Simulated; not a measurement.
# Zn2Na2O6B2, r2SCAN: a self-consistent calculation at fixed positions

Program: an electronic-structure code (development build), plane waves with its own PAW datasets. The cell is a known structure type with other elements put in, at an estimated volume. It was generated, and needn't be a real material.

## Input

Lengths are in Å, energies in eV and positions fractional. Keys for the starting density, mixing and convergence are left out.

```yaml
crystal:
  lattice:
    - [4.986492, 0.0, 0.0]
    - [2.493246, -4.376959, 0.0]
    - [0.926151, 0.0, -5.420373]
  atoms:
    - { symbol: Zn, position: [0.0, 0.0, 0.0] }
    - { symbol: Zn, position: [0.0, 0.0, 0.5] }
    - { symbol: Na, position: [0.336, 0.328, 0.75] }
    - { symbol: Na, position: [0.664, 0.672, 0.25] }
    - { symbol: O, position: [0.81533, 0.82252, 0.79396] }
    - { symbol: O, position: [0.36215, 0.82252, 0.70604] }
    - { symbol: O, position: [0.18467, 0.17748, 0.20604] }
    - { symbol: O, position: [0.63785, 0.17748, 0.29396] }
    - { symbol: O, position: [0.8206, 0.3588, 0.75] }
    - { symbol: O, position: [0.1794, 0.6412, 0.25] }
    - { symbol: B, position: [0.6698, 0.6604, 0.75] }
    - { symbol: B, position: [0.3302, 0.3396, 0.25] }
kpoints:
  mp_grid: { grid: [4, 4, 4], shift: [0.0, 0.5, 0.5] }
magnetization:
  spin_polarized: false
scf:
  occupations: { method: fermi_dirac }
  lower_state_search: "off"
hamiltonian:
  pseudopotentials: { kind: paw }
  xc: r2scan
basis:
  ecutwfc: 500
```

## Result

- Free energy: -13362.5177 eV per cell, -1113.5431 eV per atom (its zero depends on the PAW datasets)
- Energy extrapolated to zero smearing: -13362.5177 eV per cell
- Valence electrons: 84
- k-points at the start of the run: 20
- Spin: not polarised

Electrons near each atom are the smooth valence density's integral over a sphere (radii in Å: Zn 1.40, Na 1.40, O 0.95, B 1.15). The spheres may overlap, only waves up to 11 Å⁻¹ are summed, and the values aren't ionic charges.

| Atom | Electrons |
|---|---|
| Zn 1 | 11.65 |
| Zn 2 | 11.65 |
| Na 3 | 8.35 |
| Na 4 | 8.35 |
| O 5 | 5.93 |
| O 6 | 5.93 |
| O 7 | 5.93 |
| O 8 | 5.93 |
| O 9 | 5.99 |
| O 10 | 5.99 |
| B 11 | 5.50 |
| B 12 | 5.50 |

Long-wave Fourier components of the smooth valence density, as the integral over the cell of the density times exp(-iG·r), in electrons:

| h k l | d, Å | Re | Im |
|---|---|---|---|
| 0 1 0 | 4.377 | 13.3 | 0.00 |
| 1 0 0 | 4.286 | 12.0 | 0.00 |
| 1 1 0 | 4.286 | 12.0 | 0.00 |
| 1 0 1 | 3.631 | 1.98 | 0.00 |
| 1 1 1 | 3.631 | -1.98 | 0.00 |
| 0 1 1 | 3.405 | 0.68 | 0.00 |
| 0 1 -1 | 3.405 | -0.68 | 0.00 |
| 1 0 -1 | 3.145 | 3.14 | 0.00 |
| 1 1 -1 | 3.145 | -3.14 | 0.00 |
| 0 0 2 | 2.710 | -22.0 | 0.00 |
| 1 2 0 | 2.509 | 21.4 | 0.00 |
| 1 -1 0 | 2.509 | 21.4 | 0.00 |
| 1 0 2 | 2.460 | 13.6 | 0.00 |
| 1 1 2 | 2.460 | 13.6 | 0.00 |

This state isn't known to be the ground state.
